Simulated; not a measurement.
# Cl6HfTe4Br, r2SCAN: a self-consistent calculation at fixed positions

Program: an electronic-structure code (development build), plane waves with its own PAW datasets. The cell is a crystal's, with a point defect. It was generated, and needn't be a real material.

## Input

Lengths are in Å, energies in eV and positions fractional. Keys for the starting density, mixing and convergence are left out.

```yaml
crystal:
  lattice:
    - [6.942031, 0.014805, -0.012017]
    - [0.656636, 6.90342, -0.069271]
    - [1.984009, 1.970804, 7.555912]
  atoms:
    - { symbol: Cl, position: [0.140327, 0.649572, 0.10434] }
    - { symbol: Cl, position: [0.889711, 0.355611, 0.900054] }
    - { symbol: Hf, position: [0.996743, 0.997776, 0.000219] }
    - { symbol: Cl, position: [0.207589, 0.023385, 0.681111] }
    - { symbol: Cl, position: [0.795103, 0.993649, 0.308079] }
    - { symbol: Cl, position: [0.276962, 0.13293, 0.077551] }
    - { symbol: Cl, position: [0.72142, 0.866861, 0.918897] }
    - { symbol: Te, position: [0.510701, 0.407337, 0.288698] }
    - { symbol: Te, position: [0.481465, 0.584852, 0.729572] }
    - { symbol: Te, position: [0.286093, 0.685581, 0.439155] }
    - { symbol: Te, position: [0.731591, 0.320486, 0.551453] }
    - { symbol: Br, position: [0.930431, 0.845404, 0.632344] }
kpoints:
  mp_grid: { grid: [3, 3, 3], shift: [0.5, 0.5, 0.5] }
magnetization:
  spin_polarized: false
scf:
  occupations: { method: fermi_dirac }
  lower_state_search: "off"
hamiltonian:
  pseudopotentials: { kind: paw }
  xc: r2scan
basis:
  ecutwfc: 500
```

## Result

- Free energy: -53015.4082 eV per cell, -4417.9507 eV per atom (its zero depends on the PAW datasets)
- Energy extrapolated to zero smearing: -53015.3121 eV per cell
- Valence electrons: 139
- k-points at the start of the run: 14
- Spin: not polarised

Electrons near each atom are the smooth valence density's integral over a sphere (radii in Å: Cl 1.28, Hf 1.40, Te 1.40, Br 1.40). The spheres may overlap, only waves up to 11 Å⁻¹ are summed, and the values aren't ionic charges.

| Atom | Electrons |
|---|---|
| Cl 1 | 6.21 |
| Cl 2 | 6.22 |
| Hf 3 | 23.72 |
| Cl 4 | 6.24 |
| Cl 5 | 6.23 |
| Cl 6 | 6.21 |
| Cl 7 | 6.25 |
| Te 8 | 13.97 |
| Te 9 | 13.89 |
| Te 10 | 13.93 |
| Te 11 | 13.91 |
| Br 12 | 6.10 |

Long-wave Fourier components of the smooth valence density, as its integral over the cell times exp(-iG·r), in electrons:

| h k l | d, Å | Re | Im |
|---|---|---|---|
| 0 0 1 | 7.578 | 3.79 | 3.72 |
| 1 0 0 | 6.726 | 5.78 | 1.64 |
| 0 1 0 | 6.697 | 4.39 | 4.12 |
| 0 1 1 | 5.758 | 25.5 | -0.01 |
| 1 0 1 | 5.723 | 23.6 | 2.23 |
| 1 1 1 | 4.898 | 9.36 | -2.60 |
| 1 1 0 | 4.833 | 62.9 | 4.46 |
| 1 -1 0 | 4.662 | 24.5 | -0.65 |
| 1 0 -1 | 4.541 | 37.3 | -5.40 |
| 0 1 -1 | 4.506 | 35.1 | -2.64 |
| 1 -1 -1 | 3.989 | 31.7 | -1.01 |
| 1 -1 1 | 3.954 | 24.2 | 6.17 |
| 0 0 2 | 3.789 | 16.7 | -1.18 |
| 0 1 2 | 3.705 | 20.2 | -5.40 |

This state isn't known to be the ground state.
